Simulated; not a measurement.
# Nd4Co2O8, r2SCAN: a self-consistent calculation at fixed positions

Program: an electronic-structure code (development build), plane waves with its own PAW datasets. The cell is a known structure type with other elements put in, at an estimated volume. It was generated, and needn't be a real material.

## Input

Lengths are in Å, energies in eV and positions fractional. Keys for the starting density, mixing and convergence are left out.

```yaml
crystal:
  lattice:
    - [-5.401992, 0.0, 0.0]
    - [0.0, -5.606371, 0.0]
    - [2.700996, 0.0, 6.080328]
  atoms:
    - { symbol: Nd, position: [0.3637, 0.0151, 0.7274] }
    - { symbol: Nd, position: [0.8637, 0.4849, 0.7274] }
    - { symbol: Nd, position: [0.6363, 0.9849, 0.2726] }
    - { symbol: Nd, position: [0.1363, 0.5151, 0.2726] }
    - { symbol: Co, position: [0.0, 0.0, 0.0] }
    - { symbol: Co, position: [0.5, 0.5, 0.0] }
    - { symbol: O, position: [0.739, 0.75, 0.978] }
    - { symbol: O, position: [0.761, 0.25, 0.022] }
    - { symbol: O, position: [0.261, 0.25, 0.022] }
    - { symbol: O, position: [0.239, 0.75, 0.978] }
    - { symbol: O, position: [0.182, 0.922, 0.364] }
    - { symbol: O, position: [0.682, 0.578, 0.364] }
    - { symbol: O, position: [0.818, 0.078, 0.636] }
    - { symbol: O, position: [0.318, 0.422, 0.636] }
kpoints:
  mp_grid: { grid: [4, 3, 3], shift: [0.5, 0.5, 0.0] }
magnetization:
  spin_polarized: false
scf:
  occupations: { method: fermi_dirac }
  lower_state_search: standard
hamiltonian:
  pseudopotentials: { kind: paw }
  xc: r2scan
basis:
  ecutwfc: 500
```

## Result

- Free energy: -44198.9779 eV per cell, -3157.0698 eV per atom (its zero depends on the PAW datasets)
- Energy extrapolated to zero smearing: -44198.2205 eV per cell
- Valence electrons: 138
- k-points at the start of the run: 12
- Spin: not polarised

Electrons near each atom are the smooth valence density's integral over a sphere (radii in Å: Nd 1.40, Co 1.39, O 0.95). The spheres may overlap, only waves up to 11 Å⁻¹ are summed, and the values aren't ionic charges.

| Atom | Electrons |
|---|---|
| Nd 1 | 11.55 |
| Nd 2 | 11.55 |
| Nd 3 | 11.55 |
| Nd 4 | 11.55 |
| Co 5 | 17.19 |
| Co 6 | 17.19 |
| O 7 | 5.76 |
| O 8 | 5.76 |
| O 9 | 5.76 |
| O 10 | 5.76 |
| O 11 | 5.66 |
| O 12 | 5.66 |
| O 13 | 5.66 |
| O 14 | 5.66 |

Long-wave Fourier components of the smooth valence density, as the integral over the cell of the density times exp(-iG·r), in electrons:

| h k l | d, Å | Re | Im |
|---|---|---|---|
| 0 0 1 | 6.080 | 32.4 | 0.00 |
| 0 1 1 | 4.122 | 8.00 | 0.00 |
| 0 1 -1 | 4.122 | -8.00 | 0.00 |
| 1 1 0 | 3.705 | 13.4 | 0.00 |
| 1 1 -1 | 3.705 | 13.4 | 0.00 |
| 1 -1 0 | 3.705 | 13.4 | 0.00 |
| 1 -1 -1 | 3.705 | 13.4 | 0.00 |
| 0 0 2 | 3.040 | 14.7 | 0.00 |
| 1 1 1 | 2.807 | 29.6 | 0.00 |
| 1 1 -2 | 2.807 | 29.6 | 0.00 |
| 1 -1 1 | 2.807 | 29.6 | 0.00 |
| 1 -1 -2 | 2.807 | 29.6 | 0.00 |
| 0 2 0 | 2.803 | 40.2 | 0.00 |
| 2 0 -1 | 2.701 | 46.6 | 0.00 |

This state isn't known to be the ground state. Spin polarisation was switched off, and a magnetic state may lie much lower.
